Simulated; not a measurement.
# Si2Pt2Th, a composed functional: a self-consistent calculation at fixed positions

Program: an electronic-structure code (development build), plane waves with its own PAW datasets. The cell is strained, with displaced atoms. It was generated, and needn't be a real material.

## Input

Lengths are in Å, energies in eV and positions fractional. Keys for the starting density, mixing and convergence are left out.

```yaml
crystal:
  lattice:
    - [0.024851, 4.345314, 0.010324]
    - [4.307345, 0.024851, -0.012403]
    - [2.180358, 2.173213, -4.95183]
  atoms:
    - { symbol: Si, position: [0.361484, 0.42504, 0.24247] }
    - { symbol: Si, position: [0.639475, 0.618307, 0.751919] }
    - { symbol: Pt, position: [0.720697, 0.264899, 0.477526] }
    - { symbol: Pt, position: [0.281032, 0.76137, 0.476569] }
    - { symbol: Th, position: [0.004901, 0.970122, 0.011357] }
kpoints:
  mp_grid: { grid: [3, 3, 2], shift: [0, 0, 0] }
magnetization:
  spin_polarized: false
scf:
  occupations: { method: fermi_dirac }
hamiltonian:
  pseudopotentials: { kind: paw }
  xc: { exchange: pbe, correlation: pbe, exx: { coeff: 0.212 } }
basis:
  ecutwfc: 420
```

## Result

The hybrid ran on the mesh above. Its free energy and density were then corrected to a 5×5×4 mesh, by adding the change that a PBE run showed between the two meshes.

- Free energy: -39555.4591 eV per cell, -7911.0918 eV per atom (its zero depends on the PAW datasets)
- Valence electrons: 56
- k-points at the start of the run: 10
- Spin: not polarised

Electrons near each atom are the smooth valence density's integral over a sphere (radii in Å: Si 1.40, Pt 1.40, Th 1.40). The spheres may overlap, only waves up to 11 Å⁻¹ are summed, and the values aren't ionic charges.

| Atom | Electrons |
|---|---|
| Si 1 | 3.90 |
| Si 2 | 3.54 |
| Pt 3 | 17.23 |
| Pt 4 | 17.26 |
| Th 5 | 8.44 |

Long-wave Fourier components of the smooth valence density, as its integral over the cell times exp(-iG·r), in electrons:

| h k l | d, Å | Re | Im |
|---|---|---|---|
| 0 0 1 | 4.951 | -21.6 | -4.84 |
| 1 0 0 | 3.986 | -1.59 | -0.15 |
| 1 0 1 | 3.972 | 7.80 | 0.01 |
| 0 1 1 | 3.958 | 4.00 | 1.01 |
| 0 1 0 | 3.941 | 2.35 | 1.61 |
| 1 1 1 | 3.077 | -15.8 | -1.22 |
| 1 -1 0 | 3.042 | -15.8 | -2.21 |
| 1 0 -1 | 2.634 | 7.25 | -0.45 |
| 0 1 2 | 2.627 | 3.35 | -0.07 |
| 1 0 2 | 2.622 | 0.06 | -1.43 |
| 1 1 2 | 2.614 | 20.8 | 3.77 |
| 0 1 -1 | 2.612 | 3.35 | 0.55 |
| 1 1 0 | 2.612 | 21.2 | -1.21 |
| 1 -1 -1 | 2.600 | 20.6 | -1.67 |

This state isn't known to be the ground state.
